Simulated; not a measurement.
# Dy2Cs2Cd2Se6, PBE: a self-consistent calculation at fixed positions

Program: an electronic-structure code (development build), plane waves with its own PAW datasets. The cell is a slab in vacuum. It was generated, and needn't be a real material.

## Input

Lengths are in Å, energies in eV and positions fractional. Keys for the starting density, mixing and convergence are left out.

```yaml
crystal:
  lattice:
    - [8.239428, 0.0, 0.0]
    - [0.03405, 11.702223, 0.0]
    - [0.0, 0.0, 15.848991]
  atoms:
    - { symbol: Dy, position: [0.118836, 0.017881, 0.236982] }
    - { symbol: Dy, position: [0.998252, 0.492954, 0.001174] }
    - { symbol: Cs, position: [0.566981, 0.769935, 0.202117] }
    - { symbol: Cs, position: [0.496765, 0.242664, 0.055868] }
    - { symbol: Cd, position: [0.105712, 0.780665, 0.115846] }
    - { symbol: Cd, position: [0.963043, 0.287255, 0.147433] }
    - { symbol: Se, position: [0.27677, 0.962058, 0.090108] }
    - { symbol: Se, position: [0.846821, 0.444537, 0.145847] }
    - { symbol: Se, position: [0.837232, 0.067065, 0.167599] }
    - { symbol: Se, position: [0.278725, 0.554887, 0.103776] }
    - { symbol: Se, position: [0.890063, 0.773356, 0.000323] }
    - { symbol: Se, position: [0.240233, 0.252028, 0.245238] }
kpoints:
  mp_grid: { grid: [3, 2, 1], shift: [0.5, 0.5, 0.0] }
magnetization:
  spin_polarized: false
scf:
  occupations: { method: fermi_dirac }
  lower_state_search: "off"
hamiltonian:
  pseudopotentials: { kind: paw }
  xc: pbe
basis:
  ecutwfc: 420
```

## Result

- Free energy: -81874.0336 eV per cell, -6822.8361 eV per atom (its zero depends on the PAW datasets)
- Energy extrapolated to zero smearing: -81873.1431 eV per cell
- Valence electrons: 194
- k-points at the start of the run: 3
- Spin: not polarised

Electrons near each atom are the smooth valence density's integral over a sphere (radii in Å: Dy 1.40, Cs 1.40, Cd 1.40, Se 1.40). The spheres may overlap, only waves up to 11 Å⁻¹ are summed, and the values aren't ionic charges.

| Atom | Electrons |
|---|---|
| Dy 1 | 17.91 |
| Dy 2 | 17.84 |
| Cs 3 | 6.67 |
| Cs 4 | 6.67 |
| Cd 5 | 18.70 |
| Cd 6 | 19.09 |
| Se 7 | 14.96 |
| Se 8 | 15.48 |
| Se 9 | 14.96 |
| Se 10 | 14.83 |
| Se 11 | 14.83 |
| Se 12 | 14.85 |

Long-wave Fourier components of the smooth valence density, as the integral over the cell of the density times exp(-iG·r), in electrons:

| h k l | d, Å | Re | Im |
|---|---|---|---|
| 0 0 1 | 15.849 | 118 | -120 |
| 0 1 0 | 11.702 | 2.73 | -5.76 |
| 0 1 1 | 9.414 | -34.8 | -4.81 |
| 0 1 -1 | 9.414 | 5.53 | 30.8 |
| 1 0 0 | 8.239 | 74.4 | -26.6 |
| 0 0 2 | 7.925 | -4.42 | -106 |
| 1 0 1 | 7.311 | 23.8 | -47.5 |
| 1 0 -1 | 7.311 | 73.0 | 32.9 |
| 1 1 0 | 6.746 | -1.95 | -15.3 |
| 1 -1 0 | 6.728 | -10.6 | -11.7 |
| 0 1 2 | 6.562 | -35.3 | 33.8 |
| 0 1 -2 | 6.562 | -29.2 | 34.6 |
| 1 1 1 | 6.207 | -32.6 | -8.19 |
| 1 1 -1 | 6.207 | 22.3 | 20.6 |

This state isn't known to be the ground state. Spin polarisation was switched off, and a magnetic state may lie much lower.
